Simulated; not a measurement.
# Ge2La4I4Au, PBE: a self-consistent calculation at fixed positions

Program: an electronic-structure code (development build), plane waves with its own PAW datasets. The cell is a crystal's, with a point defect. It was generated, and needn't be a real material.

## Input

Lengths are in Å, energies in eV and positions fractional. Keys for the starting density, mixing and convergence are left out.

```yaml
crystal:
  lattice:
    - [6.31271, 4.01184, -0.028062]
    - [-2.137308, 4.069121, 0.029475]
    - [2.034241, 1.379673, 10.559751]
  atoms:
    - { symbol: Ge, position: [0.977014, 0.037205, 0.011474] }
    - { symbol: Ge, position: [0.524248, 0.546226, 0.007818] }
    - { symbol: La, position: [0.068019, 0.574041, 0.166465] }
    - { symbol: La, position: [0.601829, 0.041753, 0.137718] }
    - { symbol: La, position: [0.365358, 0.969688, 0.835304] }
    - { symbol: La, position: [0.864107, 0.568342, 0.855491] }
    - { symbol: I, position: [0.208053, 0.069383, 0.384208] }
    - { symbol: I, position: [0.725974, 0.504583, 0.344445] }
    - { symbol: I, position: [0.299362, 0.544305, 0.668779] }
    - { symbol: I, position: [0.779868, 0.990341, 0.650675] }
    - { symbol: Au, position: [0.389905, 0.627582, 0.460361] }
kpoints:
  mp_grid: { grid: [3, 4, 2], shift: [0.5, 0.5, 0.0] }
magnetization:
  spin_polarized: false
scf:
  occupations: { method: gaussian, width: 0.1232 }
  lower_state_search: "off"
hamiltonian:
  pseudopotentials: { kind: paw }
  xc: pbe
total_charge: -1
basis:
  ecutwfc: 420
```

## Result

- Free energy: -76787.6867 eV per cell, -6980.6988 eV per atom (its zero depends on the PAW datasets)
- Energy extrapolated to zero smearing: -76787.6670 eV per cell
- Valence electrons: 160
- k-points at the start of the run: 12
- Spin: not polarised

Electrons near each atom are the smooth valence density's integral over a sphere (radii in Å: Ge 1.40, La 1.40, I 1.40, Au 1.40). The spheres may overlap, only waves up to 11 Å⁻¹ are summed, and the values aren't ionic charges.

| Atom | Electrons |
|---|---|
| Ge 1 | 13.15 |
| Ge 2 | 13.18 |
| La 3 | 8.28 |
| La 4 | 8.33 |
| La 5 | 8.31 |
| La 6 | 8.33 |
| I 7 | 15.21 |
| I 8 | 15.28 |
| I 9 | 15.56 |
| I 10 | 15.18 |
| Au 11 | 18.31 |

Long-wave Fourier components of the smooth valence density, as its integral over the cell times exp(-iG·r), in electrons:

| h k l | d, Å | Re | Im |
|---|---|---|---|
| 0 0 1 | 10.568 | -6.17 | -2.81 |
| 1 0 0 | 7.270 | -12.5 | -4.57 |
| 1 0 1 | 6.724 | 13.6 | 16.0 |
| 1 0 -1 | 5.453 | 9.33 | 17.9 |
| 0 0 2 | 5.284 | 13.0 | 6.24 |
| 1 0 2 | 4.810 | -0.60 | -10.2 |
| 0 1 0 | 4.580 | -10.1 | 16.3 |
| 0 1 1 | 4.224 | 1.43 | 0.57 |
| 0 1 -1 | 4.182 | 14.1 | -11.1 |
| 1 1 0 | 4.018 | 27.7 | -7.56 |
| 1 1 1 | 3.935 | -29.0 | 2.44 |
| 1 0 -2 | 3.885 | -15.9 | -3.70 |
| 1 -1 0 | 3.747 | 18.8 | 15.1 |
| 2 0 1 | 3.698 | 16.1 | -20.5 |

This state isn't known to be the ground state.
